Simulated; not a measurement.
# Cs2Cu4Br6, PBE: a self-consistent calculation at fixed positions

Program: an electronic-structure code (development build), plane waves with its own PAW datasets. The cell is disordered. It was generated, and needn't be a real material.

## Input

Lengths are in Å, energies in eV and positions fractional. Keys for the starting density, mixing and convergence are left out.

```yaml
crystal:
  lattice:
    - [6.652669, 0.414602, -0.107009]
    - [-0.005404, 7.505027, 0.827872]
    - [-0.29656, 0.968217, 7.769134]
  atoms:
    - { symbol: Cs, position: [0.322951, 0.607853, 0.258675] }
    - { symbol: Cs, position: [0.422124, 0.044378, 0.50474] }
    - { symbol: Cu, position: [0.929594, 0.999231, 0.677345] }
    - { symbol: Cu, position: [0.595782, 0.422951, 0.684236] }
    - { symbol: Cu, position: [0.908299, 0.145085, 0.30156] }
    - { symbol: Cu, position: [0.02047, 0.388369, 0.608498] }
    - { symbol: Br, position: [0.2398, 0.9966, 0.925968] }
    - { symbol: Br, position: [0.797677, 0.717952, 0.429112] }
    - { symbol: Br, position: [0.864851, 0.742028, 0.991601] }
    - { symbol: Br, position: [0.249279, 0.64014, 0.778327] }
    - { symbol: Br, position: [0.382095, 0.301379, 0.988412] }
    - { symbol: Br, position: [0.887882, 0.206798, 0.934837] }
kpoints:
  mp_grid: { grid: [3, 3, 3], shift: [0.5, 0.5, 0.0] }
magnetization:
  spin_polarized: false
scf:
  occupations: { method: fermi_dirac }
  lower_state_search: "off"
hamiltonian:
  pseudopotentials: { kind: paw }
  xc: pbe
basis:
  ecutwfc: 420
```

## Result

- Free energy: -54540.7675 eV per cell, -4545.0640 eV per atom (its zero depends on the PAW datasets)
- Energy extrapolated to zero smearing: -54540.6580 eV per cell
- Valence electrons: 136
- k-points at the start of the run: 14
- Spin: not polarised

Electrons near each atom are the smooth valence density's integral over a sphere (radii in Å: Cs 1.40, Cu 1.40, Br 1.40). The spheres may overlap, only waves up to 11 Å⁻¹ are summed, and the values aren't ionic charges.

| Atom | Electrons |
|---|---|
| Cs 1 | 6.70 |
| Cs 2 | 6.70 |
| Cu 3 | 18.00 |
| Cu 4 | 17.93 |
| Cu 5 | 17.95 |
| Cu 6 | 17.96 |
| Br 7 | 6.00 |
| Br 8 | 5.98 |
| Br 9 | 5.99 |
| Br 10 | 5.97 |
| Br 11 | 6.00 |
| Br 12 | 5.99 |

Long-wave Fourier components of the smooth valence density, as its integral over the cell times exp(-iG·r), in electrons:

| h k l | d, Å | Re | Im |
|---|---|---|---|
| 0 0 1 | 7.607 | -23.7 | 29.3 |
| 0 1 0 | 7.326 | 1.02 | -26.2 |
| 1 0 0 | 6.642 | 31.2 | 14.1 |
| 0 1 1 | 6.033 | 9.97 | -2.54 |
| 1 0 -1 | 5.163 | -9.44 | -13.3 |
| 1 1 0 | 5.107 | 31.0 | -4.61 |
| 1 0 1 | 4.857 | -13.7 | -10.3 |
| 1 -1 0 | 4.753 | 14.5 | 17.6 |
| 0 1 -1 | 4.749 | -0.82 | 21.5 |
| 1 1 1 | 4.489 | -1.43 | 15.2 |
| 1 -1 -1 | 4.442 | -13.4 | -19.6 |
| 1 1 -1 | 4.029 | 1.92 | 1.16 |
| 0 0 2 | 3.804 | -17.6 | -18.3 |
| 0 1 2 | 3.756 | -8.68 | 23.3 |

This state isn't known to be the ground state.
